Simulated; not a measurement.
# K2Zn2Sb2, a composed functional: a self-consistent calculation at fixed positions

Program: an electronic-structure code (development build), plane waves with its own PAW datasets. The cell is strained, with displaced atoms. It was generated, and needn't be a real material.

## Input

Lengths are in Å, energies in eV and positions fractional. Keys for the starting density, mixing and convergence are left out.

```yaml
crystal:
  lattice:
    - [4.666599, 0.027155, 0.00469]
    - [-2.309782, 4.002628, -0.043364]
    - [0.010847, -0.109543, 10.808696]
  atoms:
    - { symbol: K, position: [0.973963, 0.990727, 0.99383] }
    - { symbol: K, position: [0.029765, 0.016103, 0.497061] }
    - { symbol: Zn, position: [0.345827, 0.656095, 0.743809] }
    - { symbol: Zn, position: [0.698619, 0.327818, 0.247676] }
    - { symbol: Sb, position: [0.34741, 0.644618, 0.253542] }
    - { symbol: Sb, position: [0.680092, 0.353289, 0.752111] }
kpoints:
  mp_grid: { grid: [3, 3, 1], shift: [0, 0, 0] }
magnetization:
  spin_polarized: false
scf:
  occupations: { method: fermi_dirac }
hamiltonian:
  pseudopotentials: { kind: paw }
  xc: { exchange: pbesol, correlation: pbesol, exx: { coeff: 0.358 } }
basis:
  ecutwfc: 420
```

## Result

The hybrid ran on the mesh above. Its free energy and density were then corrected to a 5×5×2 mesh, by adding the change that a PBEsol run showed between the two meshes.

- Free energy: -22536.8048 eV per cell, -3756.1341 eV per atom (its zero depends on the PAW datasets)
- Valence electrons: 72
- k-points at the start of the run: 5
- Spin: not polarised

Electrons near each atom are the smooth valence density's integral over a sphere (radii in Å: K 1.40, Zn 1.40, Sb 1.40). The spheres may overlap, only waves up to 11 Å⁻¹ are summed, and the values aren't ionic charges.

| Atom | Electrons |
|---|---|
| K 1 | 7.81 |
| K 2 | 7.82 |
| Zn 3 | 11.12 |
| Zn 4 | 11.11 |
| Sb 5 | 13.19 |
| Sb 6 | 13.19 |

Long-wave Fourier components of the smooth valence density, as the integral over the cell of the density times exp(-iG·r), in electrons:

| h k l | d, Å | Re | Im |
|---|---|---|---|
| 0 0 1 | 10.807 | -0.42 | 0.16 |
| 0 0 2 | 5.404 | -31.9 | 0.59 |
| 1 0 0 | 4.055 | -7.27 | 2.01 |
| 0 1 0 | 4.015 | -10.8 | -0.85 |
| 1 -1 0 | 4.014 | -6.07 | 2.83 |
| 1 0 -1 | 3.807 | 2.03 | 3.48 |
| 0 1 -1 | 3.789 | -0.50 | 0.81 |
| 1 0 1 | 3.786 | -1.48 | 2.23 |
| 1 -1 1 | 3.778 | 4.03 | 1.64 |
| 1 -1 -1 | 3.748 | -3.91 | -0.92 |
| 0 1 1 | 3.739 | 0.85 | -0.34 |
| 0 0 3 | 3.602 | 0.91 | 0.39 |
| 1 0 -2 | 3.257 | 28.1 | -2.78 |
| 0 1 -2 | 3.255 | 31.1 | -0.37 |

This state isn't known to be the ground state.
